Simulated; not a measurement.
# HgSnTi2S4, PBE: a self-consistent calculation at fixed positions

Program: an electronic-structure code (development build), plane waves with its own PAW datasets. The cell is a known structure type with other elements put in, then strained and with its atoms displaced. It was generated, and needn't be a real material.

## Input

Lengths are in Å, energies in eV and positions fractional. Keys for the starting density, mixing and convergence are left out.

```yaml
crystal:
  lattice:
    - [0.163089, 5.834741, -0.108898]
    - [5.727308, 0.163089, 0.26054]
    - [2.691653, 3.104889, -5.387814]
  atoms:
    - { symbol: Hg, position: [0.992214, 0.98291, 0.99304] }
    - { symbol: Sn, position: [0.501953, 0.503474, 0.003813] }
    - { symbol: Ti, position: [0.228181, 0.76905, 0.48629], spin: 1, spin_axis: [1.0, 0.0, 0.0] }
    - { symbol: Ti, position: [0.74385, 0.263789, 0.508834], spin: 1, spin_axis: [-0.5, 0.86602, 0.0] }
    - { symbol: S, position: [0.588292, 0.61166, 0.28173] }
    - { symbol: S, position: [0.372143, 0.878203, 0.776535] }
    - { symbol: S, position: [0.150009, 0.102661, 0.245062] }
    - { symbol: S, position: [0.873549, 0.414802, 0.721273] }
kpoints:
  mp_grid: { grid: [4, 4, 4], shift: [0.5, 0.5, 0.0] }
magnetization:
  noncollinear: true
  spin_orbit: false
scf:
  occupations: { method: fermi_dirac }
hamiltonian:
  pseudopotentials: { kind: paw }
  xc: pbe
basis:
  ecutwfc: 420
```

## Result

- Free energy: -28446.5806 eV per cell, -3555.8226 eV per atom (its zero depends on the PAW datasets)
- Energy extrapolated to zero smearing: -28446.4565 eV per cell
- Valence electrons: 82
- k-points at the start of the run: 32
- Spin: spinor wavefunctions
- Total spin moment of the cell: about (0.6, 2.9, 0.0) μB

Electrons near each atom are the smooth valence density's integral over a sphere (radii in Å: Hg 1.40, Sn 1.40, Ti 1.40, S 1.32). The spheres may overlap, only waves up to 11 Å⁻¹ are summed, and the values aren't ionic charges. The spin moments are the program's own, under a smooth weight round each atom that overlaps its neighbours', so an atom can show some of a neighbour's spin and they needn't add up to the total.

| Atom | Electrons | Spin moment (x, y, z), μB |
|---|---|---|
| Hg 1 | 18.80 | 0.01, 0.03, 0.00 |
| Sn 2 | 12.48 | 0.00, 0.02, 0.00 |
| Ti 3 | 11.13 | 0.15, 0.81, 0.00 |
| Ti 4 | 10.85 | 0.21, 1.12, 0.00 |
| S 5 | 5.54 | 0.01, 0.03, 0.00 |
| S 6 | 5.61 | 0.00, 0.01, 0.00 |
| S 7 | 5.52 | 0.00, 0.02, 0.00 |
| S 8 | 5.59 | 0.01, 0.03, 0.00 |

Long-wave Fourier components of the smooth valence density, as its integral over the cell times exp(-iG·r), in electrons:

| h k l | d, Å | Re | Im |
|---|---|---|---|
| 0 0 1 | 5.443 | 7.63 | 0.06 |
| 0 1 0 | 5.256 | 5.33 | 3.07 |
| 1 0 1 | 5.227 | 1.52 | 1.14 |
| 1 0 0 | 5.048 | 5.30 | -0.29 |
| 0 1 1 | 4.868 | 7.71 | 2.30 |
| 1 1 1 | 4.200 | 7.42 | 1.06 |
| 1 -1 0 | 3.959 | 7.71 | -5.73 |
| 1 1 0 | 3.389 | 38.5 | -10.9 |
| 1 -1 1 | 3.354 | 37.6 | -9.21 |
| 1 1 2 | 3.265 | 37.6 | 14.7 |
| 0 1 -1 | 3.200 | 4.97 | 1.66 |
| 1 0 2 | 3.139 | 8.57 | 1.22 |
| 1 -1 -1 | 3.068 | 34.7 | 12.3 |
| 1 0 -1 | 3.023 | 5.41 | -1.70 |

This state isn't known to be the ground state.
